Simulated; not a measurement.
# Si4Ru4Ho4, PBE: a self-consistent calculation at fixed positions

Program: an electronic-structure code (development build), plane waves with its own PAW datasets. The cell is a known structure type with other elements put in, then strained and with its atoms displaced. It was generated, and needn't be a real material.

## Input

Lengths are in Å, energies in eV and positions fractional. Keys for the starting density, mixing and convergence are left out.

```yaml
crystal:
  lattice:
    - [6.723766, 0.142056, -0.169231]
    - [0.087597, 4.061686, 0.062393]
    - [-0.186051, 0.111239, 7.665979]
  atoms:
    - { symbol: Si, position: [0.274978, 0.236523, 0.397144] }
    - { symbol: Si, position: [0.221169, 0.759415, 0.902784] }
    - { symbol: Si, position: [0.78232, 0.246082, 0.104975] }
    - { symbol: Si, position: [0.71206, 0.754559, 0.599869] }
    - { symbol: Ru, position: [0.165435, 0.256179, 0.065667] }
    - { symbol: Ru, position: [0.350759, 0.749257, 0.561773] }
    - { symbol: Ru, position: [0.657241, 0.251264, 0.42967] }
    - { symbol: Ru, position: [0.832762, 0.740066, 0.939202] }
    - { symbol: Ho, position: [0.007618, 0.252952, 0.687781] }
    - { symbol: Ho, position: [0.496462, 0.749196, 0.186429] }
    - { symbol: Ho, position: [0.509896, 0.253588, 0.80375] }
    - { symbol: Ho, position: [0.004827, 0.738794, 0.324598] }
kpoints:
  mp_grid: { grid: [3, 5, 3], shift: [0.0, 0.0, 0.5] }
magnetization:
  spin_polarized: false
scf:
  occupations: { method: fermi_dirac, width: 0.0112 }
  lower_state_search: "off"
hamiltonian:
  pseudopotentials: { kind: paw }
  xc: pbe
basis:
  ecutwfc: 420
```

## Result

- Free energy: -71331.6109 eV per cell, -5944.3009 eV per atom (its zero depends on the PAW datasets)
- Energy extrapolated to zero smearing: -71331.5731 eV per cell
- Valence electrons: 164
- k-points at the start of the run: 23
- Spin: not polarised

Electrons near each atom are the smooth valence density's integral over a sphere (radii in Å: Si 1.40, Ru 1.40, Ho 1.40). The spheres may overlap, only waves up to 11 Å⁻¹ are summed, and the values aren't ionic charges.

| Atom | Electrons |
|---|---|
| Si 1 | 3.76 |
| Si 2 | 3.65 |
| Si 3 | 3.67 |
| Si 4 | 3.76 |
| Ru 5 | 15.27 |
| Ru 6 | 15.35 |
| Ru 7 | 15.29 |
| Ru 8 | 15.24 |
| Ho 9 | 19.10 |
| Ho 10 | 19.13 |
| Ho 11 | 19.12 |
| Ho 12 | 19.13 |

Long-wave Fourier components of the smooth valence density, as its integral over the cell times exp(-iG·r), in electrons:

| h k l | d, Å | Re | Im |
|---|---|---|---|
| 0 0 1 | 7.656 | -1.95 | -0.28 |
| 1 0 0 | 6.713 | -2.02 | -0.29 |
| 1 0 -1 | 5.178 | 1.74 | 0.86 |
| 1 0 1 | 4.926 | -0.75 | 0.71 |
| 0 1 0 | 4.058 | -2.84 | -0.04 |
| 0 0 2 | 3.828 | -9.34 | 0.48 |
| 0 1 1 | 3.633 | 33.8 | 0.08 |
| 1 1 0 | 3.542 | -1.37 | -1.21 |
| 0 1 -1 | 3.539 | -34.6 | -0.62 |
| 1 -1 0 | 3.407 | -1.44 | 0.41 |
| 1 0 -2 | 3.400 | 23.4 | -2.39 |
| 2 0 0 | 3.356 | 34.7 | -3.38 |
| 1 0 2 | 3.256 | -19.4 | 2.61 |
| 1 1 1 | 3.216 | -26.7 | -1.39 |

This state isn't known to be the ground state.
